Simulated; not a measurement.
# Sn2P2O6H2, PBE: a self-consistent calculation at fixed positions

Program: an electronic-structure code (development build), plane waves with its own PAW datasets. The cell comes from a database entry, at a slightly scaled volume.

## Input

Lengths are in Å, energies in eV and positions fractional. Keys for the starting density, mixing and convergence are left out.

```yaml
crystal:
  lattice:
    - [4.72345, 0.0, 4.062729]
    - [3.578917, -6.24506, 0.0]
    - [2.434384, 0.0, -4.062729]
  atoms:
    - { symbol: Sn, position: [0.75608, 0.27076, 0.82781] }
    - { symbol: Sn, position: [0.02684, 0.72924, 0.59857] }
    - { symbol: P, position: [0.36444, 0.27832, 0.25664] }
    - { symbol: P, position: [0.64276, 0.72168, 0.03496] }
    - { symbol: O, position: [0.5957, 0.1586, 0.1785] }
    - { symbol: O, position: [0.7543, 0.8414, 0.8371] }
    - { symbol: O, position: [0.1453, 0.4368, 0.9722] }
    - { symbol: O, position: [0.5821, 0.5632, 0.909] }
    - { symbol: O, position: [0.4087, 0.3864, 0.4878] }
    - { symbol: O, position: [0.7951, 0.6136, 0.3742] }
    - { symbol: H, position: [0.266069, 0.142695, 0.379475] }
    - { symbol: H, position: [0.408764, 0.857305, 0.02217] }
kpoints:
  mp_grid: { grid: [3, 3, 4], shift: [0.5, 0.5, 0.5] }
magnetization:
  spin_polarized: false
scf:
  occupations: { method: fermi_dirac }
  lower_state_search: "off"
hamiltonian:
  pseudopotentials: { kind: paw }
  xc: pbe
basis:
  ecutwfc: 420
```

## Result

- Free energy: -16999.3106 eV per cell, -1416.6092 eV per atom (its zero depends on the PAW datasets)
- Energy extrapolated to zero smearing: -16999.3106 eV per cell
- Valence electrons: 76
- k-points at the start of the run: 18
- Spin: not polarised

Electrons near each atom are the smooth valence density's integral over a sphere (radii in Å: Sn 1.40, P 1.39, O 0.95, H 0.66). The spheres may overlap, only waves up to 11 Å⁻¹ are summed, and the values aren't ionic charges.

| Atom | Electrons |
|---|---|
| Sn 1 | 12.11 |
| Sn 2 | 12.11 |
| P 3 | 8.61 |
| P 4 | 8.61 |
| O 5 | 5.88 |
| O 6 | 5.88 |
| O 7 | 5.89 |
| O 8 | 5.89 |
| O 9 | 5.88 |
| O 10 | 5.88 |
| H 11 | 0.78 |
| H 12 | 0.78 |

Long-wave Fourier components of the smooth valence density, as its integral over the cell times exp(-iG·r), in electrons:

| h k l | d, Å | Re | Im |
|---|---|---|---|
| 0 1 0 | 6.245 | -16.1 | 0.00 |
| 1 0 0 | 5.510 | -2.56 | 17.6 |
| 1 1 0 | 5.510 | -2.56 | 17.6 |
| 0 0 1 | 4.372 | 4.96 | 10.4 |
| 0 1 1 | 4.372 | -4.96 | -10.4 |
| 1 2 0 | 3.446 | 1.85 | -9.83 |
| 1 -1 0 | 3.446 | 1.85 | -9.83 |
| 1 1 -1 | 3.405 | 1.47 | -20.2 |
| 1 -1 -1 | 3.405 | -1.47 | 20.2 |
| 0 2 0 | 3.123 | -15.8 | 0.00 |
| 0 1 -1 | 3.107 | 5.29 | -5.18 |
| 0 2 1 | 3.107 | -5.29 | -5.18 |
| 2 1 0 | 3.070 | 2.28 | 10.2 |
| 1 0 1 | 3.016 | -14.1 | 15.2 |

This state isn't known to be the ground state.
